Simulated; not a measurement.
# Rb2Br2Cl8, r2SCAN: a self-consistent calculation at fixed positions

Program: an electronic-structure code (development build), plane waves with its own PAW datasets. The cell is a known structure type with other elements put in, then strained and with its atoms displaced. It was generated, and needn't be a real material.

## Input

Lengths are in Å, energies in eV and positions fractional. Keys for the starting density, mixing and convergence are left out.

```yaml
crystal:
  lattice:
    - [5.349247, -0.010418, -0.050426]
    - [-0.027967, 8.192026, -0.203112]
    - [-0.424528, -0.217688, 9.377054]
  atoms:
    - { symbol: Rb, position: [0.577449, 0.082499, 0.622894] }
    - { symbol: Rb, position: [0.579474, 0.917084, 0.124778] }
    - { symbol: Br, position: [0.459398, 0.719891, 0.796861] }
    - { symbol: Br, position: [0.467024, 0.276512, 0.293282] }
    - { symbol: Cl, position: [0.092302, 0.482536, 0.135861] }
    - { symbol: Cl, position: [0.167305, 0.928096, 0.851428] }
    - { symbol: Cl, position: [0.825656, 0.58404, 0.01273] }
    - { symbol: Cl, position: [0.080958, 0.520296, 0.641058] }
    - { symbol: Cl, position: [0.822452, 0.418125, 0.515542] }
    - { symbol: Cl, position: [0.171931, 0.073912, 0.353482] }
    - { symbol: Cl, position: [0.871027, 0.876912, 0.404442] }
    - { symbol: Cl, position: [0.878376, 0.122746, 0.902328] }
kpoints:
  mp_grid: { grid: [4, 3, 2], shift: [0.0, 0.0, 0.5] }
magnetization:
  spin_polarized: false
scf:
  occupations: { method: fermi_dirac }
  lower_state_search: "off"
hamiltonian:
  pseudopotentials: { kind: paw }
  xc: r2scan
basis:
  ecutwfc: 500
```

## Result

- Free energy: -20818.5693 eV per cell, -1734.8808 eV per atom (its zero depends on the PAW datasets)
- Energy extrapolated to zero smearing: -20818.5693 eV per cell
- Valence electrons: 88
- k-points at the start of the run: 12
- Spin: not polarised

Electrons near each atom are the smooth valence density's integral over a sphere (radii in Å: Rb 1.40, Br 1.40, Cl 1.28). The spheres may overlap, only waves up to 11 Å⁻¹ are summed, and the values aren't ionic charges.

| Atom | Electrons |
|---|---|
| Rb 1 | 7.48 |
| Rb 2 | 7.48 |
| Br 3 | 6.04 |
| Br 4 | 6.02 |
| Cl 5 | 6.24 |
| Cl 6 | 6.16 |
| Cl 7 | 6.27 |
| Cl 8 | 6.35 |
| Cl 9 | 6.37 |
| Cl 10 | 6.12 |
| Cl 11 | 6.17 |
| Cl 12 | 6.19 |

Long-wave Fourier components of the smooth valence density, as its integral over the cell times exp(-iG·r), in electrons:

| h k l | d, Å | Re | Im |
|---|---|---|---|
| 0 0 1 | 9.364 | 0.13 | 0.27 |
| 0 1 0 | 8.185 | 8.29 | 0.14 |
| 0 1 -1 | 6.315 | 5.49 | 9.65 |
| 0 1 1 | 6.021 | -5.95 | 8.96 |
| 1 0 0 | 5.341 | 5.93 | 6.45 |
| 1 0 -1 | 4.753 | 0.17 | -1.10 |
| 0 0 2 | 4.682 | 1.39 | 0.70 |
| 1 0 1 | 4.534 | 0.27 | 0.16 |
| 1 -1 0 | 4.489 | -10.6 | -0.01 |
| 1 1 0 | 4.457 | -10.7 | 0.30 |
| 0 1 -2 | 4.151 | -5.10 | -14.8 |
| 1 1 -1 | 4.142 | -4.99 | -17.2 |
| 0 2 0 | 4.093 | 17.7 | -0.48 |
| 1 -1 -1 | 4.080 | 4.69 | 17.5 |

This state isn't known to be the ground state.
